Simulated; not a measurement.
# Y3O8Cu4, PBE: a self-consistent calculation at fixed positions

Program: an electronic-structure code (development build), plane waves with its own PAW datasets. The cell is a crystal's, with a point defect. It was generated, and needn't be a real material.

## Input

Lengths are in Å, energies in eV and positions fractional. Keys for the starting density, mixing and convergence are left out.

```yaml
crystal:
  lattice:
    - [5.396661, 3.072527, -0.032424]
    - [-1.793519, 3.063228, 0.008475]
    - [-0.065896, -0.006511, 11.514624]
  atoms:
    - { symbol: "Y", position: [0.00202, 0.005727, 0.989282] }
    - { symbol: "Y", position: [0.4483, 0.476356, 0.012153] }
    - { symbol: "Y", position: [0.9959, 0.015478, 0.514108] }
    - { symbol: O, position: [0.167149, 0.498581, 0.08166] }
    - { symbol: O, position: [0.704679, 0.978457, 0.078219] }
    - { symbol: O, position: [0.335742, 0.960519, 0.590245] }
    - { symbol: O, position: [0.848886, 0.493617, 0.588784] }
    - { symbol: O, position: [0.156034, 0.487562, 0.405181] }
    - { symbol: O, position: [0.63091, 0.974812, 0.414948] }
    - { symbol: O, position: [0.353236, 0.044324, 0.922962] }
    - { symbol: O, position: [0.844778, 0.488964, 0.913142] }
    - { symbol: Cu, position: [0.161743, 0.454008, 0.250044] }
    - { symbol: Cu, position: [0.670747, 0.972826, 0.243162] }
    - { symbol: Cu, position: [0.352307, 0.98261, 0.756227] }
    - { symbol: Cu, position: [0.803688, 0.542736, 0.736958] }
kpoints:
  mp_grid: { grid: [3, 5, 2], shift: [0.5, 0.0, 0.5] }
magnetization:
  spin_polarized: false
scf:
  occupations: { method: fermi_dirac }
  lower_state_search: "off"
hamiltonian:
  pseudopotentials: { kind: paw }
  xc: pbe
basis:
  ecutwfc: 420
```

## Result

- Free energy: -42588.9605 eV per cell, -2839.2640 eV per atom (its zero depends on the PAW datasets)
- Energy extrapolated to zero smearing: -42588.7058 eV per cell
- Valence electrons: 157
- k-points at the start of the run: 15
- Spin: not polarised

Electrons near each atom are the smooth valence density's integral over a sphere (radii in Å: Y 1.40, O 0.95, Cu 1.40). The spheres may overlap, only waves up to 11 Å⁻¹ are summed, and the values aren't ionic charges.

| Atom | Electrons |
|---|---|
| Y 1 | 9.18 |
| Y 2 | 9.50 |
| Y 3 | 8.98 |
| O 4 | 5.82 |
| O 5 | 5.68 |
| O 6 | 5.41 |
| O 7 | 5.72 |
| O 8 | 5.56 |
| O 9 | 5.32 |
| O 10 | 5.81 |
| O 11 | 5.66 |
| Cu 12 | 18.77 |
| Cu 13 | 18.45 |
| Cu 14 | 18.53 |
| Cu 15 | 18.79 |

Long-wave Fourier components of the smooth valence density, as its integral over the cell times exp(-iG·r), in electrons:

| h k l | d, Å | Re | Im |
|---|---|---|---|
| 0 0 1 | 11.514 | 10.8 | 0.86 |
| 1 0 0 | 6.209 | 5.96 | 0.28 |
| 0 0 2 | 5.757 | -22.2 | -4.46 |
| 1 0 -1 | 5.489 | -5.15 | 0.74 |
| 1 0 1 | 5.442 | -10.5 | -6.82 |
| 1 0 -2 | 4.244 | 5.74 | -2.51 |
| 1 0 2 | 4.200 | 15.4 | -6.38 |
| 0 0 3 | 3.838 | 10.1 | 2.11 |
| 0 1 0 | 3.549 | 6.42 | 2.53 |
| 0 1 1 | 3.396 | -9.89 | -1.29 |
| 0 1 -1 | 3.387 | 3.49 | -4.25 |
| 1 0 -3 | 3.280 | -3.18 | -8.83 |
| 1 0 3 | 3.250 | -1.23 | 8.33 |
| 2 0 0 | 3.105 | -29.7 | 3.18 |

This state isn't known to be the ground state.
